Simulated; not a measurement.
# MgNi2, a composed functional: a self-consistent calculation at fixed positions

Program: an electronic-structure code (development build), plane waves with its own PAW datasets. The cell is a known structure type with other elements put in, at an estimated volume. It was generated, and needn't be a real material.

## Input

Lengths are in Å, energies in eV and positions fractional. Keys for the starting density, mixing and convergence are left out.

```yaml
crystal:
  lattice:
    - [2.988158, 0.0, 0.0]
    - [-1.494079, 2.587821, 0.0]
    - [0.0, 0.0, 4.9365]
  atoms:
    - { symbol: Mg, position: [0.0, 0.0, 0.0] }
    - { symbol: Ni, position: [0.3333, 0.6667, 0.75763] }
    - { symbol: Ni, position: [0.6667, 0.3333, 0.24237] }
kpoints:
  mp_grid: { grid: [7, 7, 4], shift: [0.0, 0.0, 0.0] }
magnetization:
  spin_polarized: false
scf:
  occupations: { method: cold, width: 0.031 }
  lower_state_search: "off"
hamiltonian:
  pseudopotentials: { kind: paw }
  xc: { exchange: r2scan, correlation: pbe }
basis:
  ecutwfc: 500
```

## Result

- Free energy: -13610.5815 eV per cell, -4536.8605 eV per atom (its zero depends on the PAW datasets)
- Energy extrapolated to zero smearing: -13610.5814 eV per cell
- Valence electrons: 46
- k-points at the start of the run: 60
- Spin: not polarised

Electrons near each atom are the smooth valence density's integral over a sphere (radii in Å: Mg 1.40, Ni 1.38). The spheres may overlap, only waves up to 11 Å⁻¹ are summed, and the values aren't ionic charges.

| Atom | Electrons |
|---|---|
| Mg 1 | 10.93 |
| Ni 2 | 17.72 |
| Ni 3 | 17.72 |

Long-wave Fourier components of the smooth valence density, as the integral over the cell of the density times exp(-iG·r), in electrons:

| h k l | d, Å | Re | Im |
|---|---|---|---|
| 0 0 1 | 4.936 | 10.2 | 0.00 |
| 1 0 0 | 2.588 | -5.99 | 0.00 |
| 0 1 0 | 2.588 | -5.99 | 0.00 |
| 1 -1 0 | 2.588 | -6.00 | 0.00 |
| 0 0 2 | 2.468 | -18.0 | 0.00 |
| 1 0 1 | 2.292 | 25.7 | 0.00 |
| 1 0 -1 | 2.292 | -14.6 | 0.00 |
| 0 1 1 | 2.292 | -14.6 | 0.00 |
| 0 1 -1 | 2.292 | 25.7 | 0.00 |
| 1 -1 1 | 2.292 | -14.6 | 0.00 |
| 1 -1 -1 | 2.292 | 25.7 | 0.00 |
| 0 1 2 | 1.786 | 13.2 | 0.00 |
| 0 1 -2 | 1.786 | 16.5 | 0.00 |
| 1 0 2 | 1.786 | 16.5 | 0.00 |

This state isn't known to be the ground state. Spin polarisation was switched off, and a magnetic state may lie much lower.
